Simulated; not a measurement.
# B2Rh6Ho2, r2SCAN: a self-consistent calculation at fixed positions

Program: an electronic-structure code (development build), plane waves with its own PAW datasets. The cell matches entry 1511185 of the Crystallography Open Database, at 1.007 times its volume per atom.

## Input

Lengths are in Å, energies in eV and positions fractional. Keys for the starting density, mixing and convergence are left out.

```yaml
crystal:
  lattice:
    - [4.16980871, 4.16980871, 0.0]
    - [0.0, 4.16980871, 4.16980871]
    - [4.16980871, 0.0, 4.16980871]
  atoms:
    - { symbol: B, position: [0.25, 0.25, 0.25] }
    - { symbol: B, position: [0.75, 0.75, 0.75] }
    - { symbol: Rh, position: [0.0, 0.5, 0.0], spin: 1.0 }
    - { symbol: Rh, position: [0.5, 0.0, 0.5], spin: -1.0 }
    - { symbol: Rh, position: [0.0, 0.0, 0.5], spin: 1.0 }
    - { symbol: Rh, position: [0.5, 0.5, 0.0], spin: -1.0 }
    - { symbol: Rh, position: [0.0, 0.5, 0.5], spin: 1.0 }
    - { symbol: Rh, position: [0.5, 0.0, 0.0], spin: -1.0 }
    - { symbol: Ho, position: [0.0, 0.0, 0.0], spin: 4.0 }
    - { symbol: Ho, position: [0.5, 0.5, 0.5], spin: -4.0 }
kpoints:
  mp_grid: { grid: [4, 4, 4], shift: [0.0, 0.0, 0.0] }
magnetization:
  spin_polarized: true
scf:
  occupations: { method: fermi_dirac }
hamiltonian:
  pseudopotentials: { kind: paw }
  xc: r2scan
basis:
  ecutwfc: 500
```

## Result

- Free energy: -61477.1308 eV per cell, -6147.7131 eV per atom (its zero depends on the PAW datasets)
- Energy extrapolated to zero smearing: -61477.0468 eV per cell
- Valence electrons: 150
- k-points at the start of the run: 36 (the crystal's symmetry wasn't imposed)
- Spin: collinear
- Total spin moment of the cell: about 0.0 μB

Electrons near each atom are the smooth valence density's integral over a sphere (radii in Å: B 1.15, Rh 1.40, Ho 1.40). The spheres may overlap, only waves up to 11 Å⁻¹ are summed, and the values aren't ionic charges. The spin moments are the program's own, from other spheres that don't overlap.

| Atom | Electrons | Spin moment, μB |
|---|---|---|
| B 1 | 3.47 | 0.00 |
| B 2 | 3.47 | 0.00 |
| Rh 3 | 16.53 | 0.00 |
| Rh 4 | 16.53 | 0.00 |
| Rh 5 | 16.52 | 0.00 |
| Rh 6 | 16.53 | 0.00 |
| Rh 7 | 16.52 | 0.00 |
| Rh 8 | 16.53 | 0.00 |
| Ho 9 | 18.89 | 3.98 |
| Ho 10 | 18.89 | -3.98 |

Long-wave Fourier components of the smooth valence density, as its integral over the cell times exp(-iG·r), in electrons:

| h k l | d, Å | Re | Im |
|---|---|---|---|
| 0 1 1 | 4.170 | 1.88 | 0.00 |
| 1 0 1 | 4.170 | 1.88 | 0.00 |
| 1 1 0 | 4.170 | 1.88 | 0.00 |
| 0 1 -1 | 2.949 | 7.90 | 0.00 |
| 1 0 -1 | 2.949 | 7.90 | 0.00 |
| 1 1 2 | 2.949 | 7.90 | 0.00 |
| 1 2 1 | 2.949 | 7.90 | 0.00 |
| 1 -1 0 | 2.949 | 7.90 | 0.00 |
| 2 1 1 | 2.949 | 7.90 | 0.00 |
| 0 0 2 | 2.407 | 72.1 | 0.00 |
| 0 2 0 | 2.407 | 72.1 | 0.00 |
| 2 0 0 | 2.407 | 72.1 | 0.00 |
| 2 2 2 | 2.407 | 72.1 | 0.00 |
| 0 2 2 | 2.085 | 63.0 | 0.00 |

This state isn't known to be the ground state. An open f shell has many self-consistent states, and a run often ends in a higher one.
